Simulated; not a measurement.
# Sr2GaTaF6, r2SCAN: a self-consistent calculation at fixed positions

Program: an electronic-structure code (development build), plane waves with its own PAW datasets. The cell is a known structure type with other elements put in, then strained and with its atoms displaced. It was generated, and needn't be a real material.

## Input

Lengths are in Å, energies in eV and positions fractional. Keys for the starting density, mixing and convergence are left out.

```yaml
crystal:
  lattice:
    - [0.011872, 5.659854, -0.0217]
    - [5.70655, 0.011872, -0.002615]
    - [2.861062, 2.851227, -3.870442]
  atoms:
    - { symbol: Sr, position: [0.762322, 0.265827, 0.484526] }
    - { symbol: Sr, position: [0.259079, 0.738753, 0.505335] }
    - { symbol: Ga, position: [0.996109, 0.026453, 0.002039] }
    - { symbol: Ta, position: [0.523219, 0.482948, 0.000697] }
    - { symbol: F, position: [0.259462, 0.248907, 0.495983] }
    - { symbol: F, position: [0.755971, 0.741334, 0.490101] }
    - { symbol: F, position: [0.249384, 0.287996, 0.961792] }
    - { symbol: F, position: [0.283894, 0.757925, 0.972773] }
    - { symbol: F, position: [0.764434, 0.738151, 0.019036] }
    - { symbol: F, position: [0.732848, 0.244915, 0.981816] }
kpoints:
  mp_grid: { grid: [4, 4, 5], shift: [0.5, 0.5, 0.0] }
magnetization:
  spin_polarized: false
scf:
  occupations: { method: fermi_dirac }
  lower_state_search: "off"
hamiltonian:
  pseudopotentials: { kind: paw }
  xc: r2scan
basis:
  ecutwfc: 500
```

## Result

- Free energy: -25702.0936 eV per cell, -2570.2094 eV per atom (its zero depends on the PAW datasets)
- Energy extrapolated to zero smearing: -25701.9582 eV per cell
- Valence electrons: 88
- k-points at the start of the run: 40
- Spin: not polarised

Electrons near each atom are the smooth valence density's integral over a sphere (radii in Å: Sr 1.40, Ga 1.40, Ta 1.40, F 0.96). The spheres may overlap, only waves up to 11 Å⁻¹ are summed, and the values aren't ionic charges.

| Atom | Electrons |
|---|---|
| Sr 1 | 8.14 |
| Sr 2 | 8.16 |
| Ga 3 | 13.00 |
| Ta 4 | 12.55 |
| F 5 | 6.88 |
| F 6 | 6.87 |
| F 7 | 6.84 |
| F 8 | 6.79 |
| F 9 | 6.82 |
| F 10 | 6.95 |

Long-wave Fourier components of the smooth valence density, as its integral over the cell times exp(-iG·r), in electrons:

| h k l | d, Å | Re | Im |
|---|---|---|---|
| 0 1 1 | 4.590 | 2.38 | -2.85 |
| 0 1 0 | 4.586 | -1.65 | -2.60 |
| 1 0 1 | 4.581 | 3.76 | 1.43 |
| 1 0 0 | 4.547 | 0.10 | 1.72 |
| 1 1 1 | 4.027 | 18.6 | 0.66 |
| 1 -1 0 | 4.010 | 18.4 | 0.35 |
| 0 0 1 | 3.858 | 18.6 | 1.34 |
| 0 2 1 | 2.853 | 12.9 | -0.73 |
| 2 0 1 | 2.830 | 13.6 | -3.07 |
| 1 1 2 | 2.795 | 12.9 | -0.32 |
| 1 -1 1 | 2.787 | 11.8 | 0.04 |
| 1 1 0 | 2.777 | 12.4 | -1.34 |
| 1 -1 -1 | 2.773 | 12.8 | 2.48 |
| 1 2 2 | 2.426 | 3.93 | -2.27 |

This state isn't known to be the ground state.
